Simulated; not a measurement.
# S4Ir2Nb2, PBE: a self-consistent calculation at fixed positions

Program: an electronic-structure code (development build), plane waves with its own PAW datasets. The cell is a known structure type with other elements put in, then strained and with its atoms displaced. It was generated, and needn't be a real material.

## Input

Lengths are in Å, energies in eV and positions fractional. Keys for the starting density, mixing and convergence are left out.

```yaml
crystal:
  lattice:
    - [1.571682, 2.791047, -0.011679]
    - [-1.59431, 2.804112, -0.021459]
    - [0.045667, -0.089338, 15.119176]
  atoms:
    - { symbol: S, position: [0.974941, 0.024259, 0.161218] }
    - { symbol: S, position: [0.061324, 0.979856, 0.663364] }
    - { symbol: S, position: [0.966926, 0.054921, 0.356692] }
    - { symbol: S, position: [0.003207, 0.04489, 0.843027] }
    - { symbol: Ir, position: [0.967842, 0.030601, 0.485439] }
    - { symbol: Ir, position: [0.007919, 0.961706, 0.003781] }
    - { symbol: Nb, position: [0.369513, 0.351225, 0.252903] }
    - { symbol: Nb, position: [0.70089, 0.669878, 0.751797] }
kpoints:
  mp_grid: { grid: [7, 6, 2], shift: [0.0, 0.0, 0.0] }
magnetization:
  spin_polarized: false
scf:
  occupations: { method: fermi_dirac }
  lower_state_search: "off"
hamiltonian:
  pseudopotentials: { kind: paw }
  xc: pbe
basis:
  ecutwfc: 420
```

## Result

- Free energy: -36583.9831 eV per cell, -4572.9979 eV per atom (its zero depends on the PAW datasets)
- Energy extrapolated to zero smearing: -36583.8973 eV per cell
- Valence electrons: 84
- k-points at the start of the run: 44
- Spin: not polarised

Electrons near each atom are the smooth valence density's integral over a sphere (radii in Å: S 1.32, Ir 1.40, Nb 1.40). The spheres may overlap, only waves up to 11 Å⁻¹ are summed, and the values aren't ionic charges.

| Atom | Electrons |
|---|---|
| S 1 | 5.91 |
| S 2 | 5.87 |
| S 3 | 6.36 |
| S 4 | 5.87 |
| Ir 5 | 16.03 |
| Ir 6 | 15.58 |
| Nb 7 | 12.09 |
| Nb 8 | 12.32 |

Long-wave Fourier components of the smooth valence density, as its integral over the cell times exp(-iG·r), in electrons:

| h k l | d, Å | Re | Im |
|---|---|---|---|
| 0 0 1 | 15.118 | -0.35 | -1.57 |
| 0 0 2 | 7.559 | -0.35 | 3.34 |
| 0 0 3 | 5.039 | 0.38 | -6.07 |
| 0 0 4 | 3.780 | 30.1 | 3.81 |
| 0 0 5 | 3.024 | 1.69 | -5.62 |
| 1 1 0 | 2.797 | 21.7 | 1.87 |
| 0 1 0 | 2.765 | 19.7 | -0.57 |
| 1 1 -1 | 2.756 | -11.8 | 5.79 |
| 1 0 0 | 2.746 | 20.3 | 2.71 |
| 1 1 1 | 2.745 | 11.1 | -2.59 |
| 0 1 -1 | 2.725 | 10.9 | 3.94 |
| 0 1 1 | 2.715 | -11.1 | 3.56 |
| 1 0 -1 | 2.702 | 8.82 | -3.10 |
| 1 0 1 | 2.701 | -8.43 | -0.42 |

This state isn't known to be the ground state.
